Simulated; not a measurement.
# Cs2YCl6Na, r2SCAN: a self-consistent calculation at fixed positions

Program: an electronic-structure code (development build), plane waves with its own PAW datasets. The cell is a slab in vacuum. It was generated, and needn't be a real material.

## Input

Lengths are in Å, energies in eV and positions fractional. Keys for the starting density, mixing and convergence are left out.

```yaml
crystal:
  lattice:
    - [7.733781, 0.0, 0.0]
    - [-4.23044, -6.613151, 0.0]
    - [0.0, 0.0, 15.818865]
  atoms:
    - { symbol: Cs, position: [0.318651, 0.729491, 0.04802] }
    - { symbol: Cs, position: [0.969591, 0.034549, 0.259325] }
    - { symbol: "Y", position: [0.344557, 0.720699, 0.353208] }
    - { symbol: Cl, position: [0.813428, 0.220697, 0.055019] }
    - { symbol: Cl, position: [0.481157, 0.043425, 0.267584] }
    - { symbol: Cl, position: [0.49847, 0.614217, 0.241092] }
    - { symbol: Cl, position: [0.829752, 0.718427, 0.053025] }
    - { symbol: Cl, position: [0.283701, 0.233345, 0.055498] }
    - { symbol: Cl, position: [0.985233, 0.567392, 0.256651] }
    - { symbol: Na, position: [0.653099, 0.38489, 0.173997] }
kpoints:
  mp_grid: { grid: [3, 3, 1], shift: [0.0, 0.5, 0.0] }
magnetization:
  spin_polarized: false
scf:
  occupations: { method: fermi_dirac }
  lower_state_search: "off"
hamiltonian:
  pseudopotentials: { kind: paw }
  xc: r2scan
basis:
  ecutwfc: 500
```

## Result

- Free energy: -23236.7784 eV per cell, -2323.6778 eV per atom (its zero depends on the PAW datasets)
- Energy extrapolated to zero smearing: -23236.6375 eV per cell
- Valence electrons: 80
- k-points at the start of the run: 5
- Spin: not polarised

Electrons near each atom are the smooth valence density's integral over a sphere (radii in Å: Cs 1.40, Y 1.40, Cl 1.28, Na 1.40). The spheres may overlap, only waves up to 11 Å⁻¹ are summed, and the values aren't ionic charges.

| Atom | Electrons |
|---|---|
| Cs 1 | 6.66 |
| Cs 2 | 6.66 |
| Y 3 | 8.71 |
| Cl 4 | 6.11 |
| Cl 5 | 6.23 |
| Cl 6 | 6.23 |
| Cl 7 | 6.10 |
| Cl 8 | 6.08 |
| Cl 9 | 6.20 |
| Na 10 | 8.26 |

Long-wave Fourier components of the smooth valence density, as its integral over the cell times exp(-iG·r), in electrons:

| h k l | d, Å | Re | Im |
|---|---|---|---|
| 0 0 1 | 15.819 | 24.7 | -54.6 |
| 0 0 2 | 7.909 | -12.5 | -12.5 |
| 1 -1 0 | 6.834 | -7.70 | 0.57 |
| 0 1 0 | 6.613 | -5.72 | 7.11 |
| 1 0 0 | 6.515 | -7.69 | -0.29 |
| 1 -1 1 | 6.274 | 3.09 | 0.05 |
| 1 -1 -1 | 6.274 | 4.53 | -11.8 |
| 0 1 1 | 6.101 | 2.08 | -2.17 |
| 0 1 -1 | 6.101 | -8.30 | -11.2 |
| 1 0 1 | 6.024 | 2.93 | 13.2 |
| 1 0 -1 | 6.024 | 0.63 | -0.54 |
| 0 0 3 | 5.273 | 15.2 | 1.27 |
| 1 -1 2 | 5.171 | -7.87 | -3.81 |
| 1 -1 -2 | 5.171 | 12.7 | 8.83 |

This state isn't known to be the ground state.
